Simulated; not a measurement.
# N9P3FNiPd, PBE: a self-consistent calculation at fixed positions

Program: an electronic-structure code (development build), plane waves with its own PAW datasets. The cell is a crystal's, with a point defect. It was generated, and needn't be a real material.

## Input

Lengths are in Å, energies in eV and positions fractional. Keys for the starting density, mixing and convergence are left out.

```yaml
crystal:
  lattice:
    - [5.027798, 2.908892, 2.297027]
    - [-5.005141, 2.868787, 2.298106]
    - [-0.023403, -5.791869, 2.315351]
  atoms:
    - { symbol: "N", position: [0.647729, 0.924533, 0.952684], spin: 2.28 }
    - { symbol: "N", position: [0.941438, 0.620163, 0.895011], spin: 2.28 }
    - { symbol: "N", position: [0.90521, 0.955292, 0.636672], spin: 2.28 }
    - { symbol: P, position: [0.488935, 0.04617, 0.910549], spin: 2.28 }
    - { symbol: P, position: [0.891003, 0.472123, 0.032999], spin: 2.28 }
    - { symbol: P, position: [0.013578, 0.885094, 0.474236], spin: 2.28 }
    - { symbol: "N", position: [0.291535, 0.878768, 0.619937], spin: 2.28 }
    - { symbol: "N", position: [0.620419, 0.280567, 0.856557], spin: 2.28 }
    - { symbol: "N", position: [0.867258, 0.618988, 0.264468], spin: 2.28 }
    - { symbol: F, position: [0.496216, 0.49758, 0.473291], spin: 2.28 }
    - { symbol: "N", position: [0.3713, 0.090463, 0.090178], spin: 2.28 }
    - { symbol: "N", position: [0.070977, 0.358395, 0.116867], spin: 2.28 }
    - { symbol: "N", position: [0.11144, 0.056769, 0.36302], spin: 2.28 }
    - { symbol: Ni, position: [0.993309, 0.003773, 0.007605], spin: 2.28 }
    - { symbol: Pd, position: [0.473195, 0.618256, 0.065394], spin: 2.28 }
kpoints:
  mp_grid: { grid: [4, 4, 4], shift: [0.5, 0.0, 0.0] }
magnetization:
  spin_polarized: true
scf:
  occupations: { method: fermi_dirac }
  lower_state_search: "off"
hamiltonian:
  pseudopotentials: { kind: paw }
  xc: pbe
total_charge: -1
basis:
  ecutwfc: 420
```

## Result

- Free energy: -19318.0442 eV per cell, -1287.8696 eV per atom (its zero depends on the PAW datasets)
- Valence electrons: 104
- Spin: collinear
- Total spin moment of the cell: about 2.6 μB

Electrons near each atom are the smooth valence density's integral over a sphere (radii in Å: N 1.02, P 1.39, F 0.96, Ni 1.38, Pd 1.40). The spheres may overlap, only waves up to 11 Å⁻¹ are summed, and the values aren't ionic charges. The spin moments are the program's own, from other spheres that don't overlap.

| Atom | Electrons | Spin moment, μB |
|---|---|---|
| N 1 | 5.21 | 0.05 |
| N 2 | 5.03 | 0.30 |
| N 3 | 5.14 | 0.12 |
| P 4 | 9.08 | 0.00 |
| P 5 | 9.45 | 0.00 |
| P 6 | 9.15 | 0.00 |
| N 7 | 5.04 | 0.17 |
| N 8 | 5.31 | 0.09 |
| N 9 | 5.43 | 0.10 |
| F 10 | 6.48 | 0.38 |
| N 11 | 4.94 | 0.23 |
| N 12 | 4.97 | 0.17 |
| N 13 | 4.95 | 0.09 |
| Ni 14 | 17.92 | -0.03 |
| Pd 15 | 16.81 | 0.07 |

Long-wave Fourier components of the smooth valence density, as its integral over the cell times exp(-iG·r), in electrons:

| h k l | d, Å | Re | Im |
|---|---|---|---|
| 0 0 1 | 5.417 | 34.7 | -6.62 |
| 1 0 0 | 5.409 | 5.08 | 1.39 |
| 0 1 0 | 5.396 | 9.91 | 11.2 |
| 1 0 -1 | 5.030 | 6.09 | 7.75 |
| 1 -1 0 | 5.016 | 25.8 | -2.21 |
| 0 1 -1 | 4.996 | 2.62 | -10.0 |
| 1 -1 -1 | 3.690 | -0.24 | 20.7 |
| 1 -1 1 | 3.671 | 7.42 | 0.60 |
| 1 1 -1 | 3.669 | 10.5 | -6.28 |
| 0 1 1 | 3.215 | 5.48 | 9.28 |
| 1 0 1 | 3.211 | -2.41 | 3.72 |
| 1 1 0 | 3.206 | 19.9 | -7.12 |
| 1 0 -2 | 2.975 | 7.23 | -5.25 |
| 2 0 -1 | 2.971 | 20.2 | 8.71 |

This state isn't known to be the ground state.
